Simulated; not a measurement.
# Co4Ti2, PBE: a self-consistent calculation at fixed positions

Program: an electronic-structure code (development build), plane waves with its own PAW datasets. The cell matches entry 1525441 of the Crystallography Open Database, at 1.031 times its volume per atom.

## Input

Lengths are in Å, energies in eV and positions fractional. Keys for the starting density, mixing and convergence are left out.

```yaml
crystal:
  lattice:
    - [0.0, 3.386544, 3.386544]
    - [3.386544, 0.0, 3.386544]
    - [3.386544, 3.386544, 0.0]
  atoms:
    - { symbol: Co, position: [0.625, 0.625, 0.625] }
    - { symbol: Co, position: [0.125, 0.625, 0.625] }
    - { symbol: Co, position: [0.625, 0.625, 0.125] }
    - { symbol: Co, position: [0.625, 0.125, 0.625] }
    - { symbol: Ti, position: [0.0, 0.0, 0.0] }
    - { symbol: Ti, position: [0.25, 0.25, 0.25] }
kpoints:
  mp_grid: { grid: [5, 5, 5], shift: [0.0, 0.0, 0.0] }
magnetization:
  spin_polarized: false
scf:
  occupations: { method: fermi_dirac }
  lower_state_search: "off"
hamiltonian:
  pseudopotentials: { kind: paw }
  xc: pbe
basis:
  ecutwfc: 420
```

## Result

- Free energy: -25505.7823 eV per cell, -4250.9637 eV per atom (its zero depends on the PAW datasets)
- Energy extrapolated to zero smearing: -25505.6286 eV per cell
- Valence electrons: 92
- k-points at the start of the run: 10
- Spin: not polarised

Electrons near each atom are the smooth valence density's integral over a sphere (radii in Å: Co 1.39, Ti 1.40). The spheres may overlap, only waves up to 11 Å⁻¹ are summed, and the values aren't ionic charges.

| Atom | Electrons |
|---|---|
| Co 1 | 17.09 |
| Co 2 | 17.09 |
| Co 3 | 17.09 |
| Co 4 | 17.09 |
| Ti 5 | 10.89 |
| Ti 6 | 10.89 |

Long-wave Fourier components of the smooth valence density, as its integral over the cell times exp(-iG·r), in electrons:

| h k l | d, Å | Re | Im |
|---|---|---|---|
| 0 1 0 | 3.910 | -11.3 | 11.3 |
| 1 0 0 | 3.910 | -11.3 | 11.3 |
| 0 0 1 | 3.910 | -11.3 | 11.3 |
| 1 1 1 | 3.910 | -11.3 | -11.3 |
| 1 -1 0 | 2.395 | 11.7 | 0.00 |
| 0 1 -1 | 2.395 | 11.7 | 0.00 |
| 1 0 -1 | 2.395 | 11.7 | 0.00 |
| 1 2 1 | 2.395 | 11.7 | 0.00 |
| 2 1 1 | 2.395 | 11.7 | 0.00 |
| 1 1 2 | 2.395 | 11.7 | 0.00 |
| 0 2 1 | 2.042 | 18.6 | 18.6 |
| 1 1 -1 | 2.042 | 18.6 | -18.6 |
| 1 2 0 | 2.042 | 18.6 | 18.6 |
| 1 -1 1 | 2.042 | 18.6 | -18.6 |

This state isn't known to be the ground state.
